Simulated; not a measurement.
# BKS2, PBE: a self-consistent calculation at fixed positions

Program: an electronic-structure code (development build), plane waves with its own PAW datasets. The cell is a known structure type with other elements put in, at an estimated volume. It was generated, and needn't be a real material.

## Input

Lengths are in Å, energies in eV and positions fractional. Keys for the starting density, mixing and convergence are left out.

```yaml
crystal:
  lattice:
    - [3.679257, 0.0, 0.0]
    - [-1.839628, 3.186336, 0.0]
    - [-1.839628, 1.062112, 6.921941]
  atoms:
    - { symbol: B, position: [0.5, 0.5, 0.5] }
    - { symbol: K, position: [0.0, 0.0, 0.0] }
    - { symbol: S, position: [0.2309, 0.7691, 0.6927] }
    - { symbol: S, position: [0.7691, 0.2309, 0.3073] }
kpoints:
  mp_grid: { grid: [6, 6, 3], shift: [0.5, 0.5, 0.5] }
magnetization:
  spin_polarized: false
scf:
  occupations: { method: gaussian, width: 0.1985 }
  lower_state_search: "off"
hamiltonian:
  pseudopotentials: { kind: paw }
  xc: pbe
basis:
  ecutwfc: 420
```

## Result

- Free energy: -3496.5356 eV per cell, -874.1339 eV per atom (its zero depends on the PAW datasets)
- Energy extrapolated to zero smearing: -3496.5355 eV per cell
- Valence electrons: 24
- k-points at the start of the run: 33
- Spin: not polarised

Electrons near each atom are the smooth valence density's integral over a sphere (radii in Å: B 1.15, K 1.40, S 1.32). The spheres may overlap, only waves up to 11 Å⁻¹ are summed, and the values aren't ionic charges.

| Atom | Electrons |
|---|---|
| B 1 | 1.96 |
| K 2 | 7.93 |
| S 3 | 5.15 |
| S 4 | 5.15 |

Long-wave Fourier components of the smooth valence density, as the integral over the cell of the density times exp(-iG·r), in electrons:

| h k l | d, Å | Re | Im |
|---|---|---|---|
| 0 0 1 | 6.922 | 1.63 | 0.00 |
| 0 0 2 | 3.461 | 2.15 | 0.00 |
| 1 0 0 | 3.150 | 4.70 | 0.00 |
| 1 -1 -1 | 3.150 | 4.70 | 0.00 |
| 0 1 0 | 3.150 | 4.70 | 0.00 |
| 1 0 -1 | 3.046 | 1.04 | 0.00 |
| 0 1 1 | 3.046 | 1.04 | 0.00 |
| 1 -1 0 | 3.046 | 1.04 | 0.00 |
| 1 0 1 | 2.716 | 9.35 | 0.00 |
| 1 -1 -2 | 2.716 | 9.35 | 0.00 |
| 0 1 -1 | 2.716 | 9.35 | 0.00 |
| 1 0 -2 | 2.528 | 5.46 | 0.00 |
| 1 -1 1 | 2.528 | 5.46 | 0.00 |
| 0 1 2 | 2.528 | 5.46 | 0.00 |

This state isn't known to be the ground state.
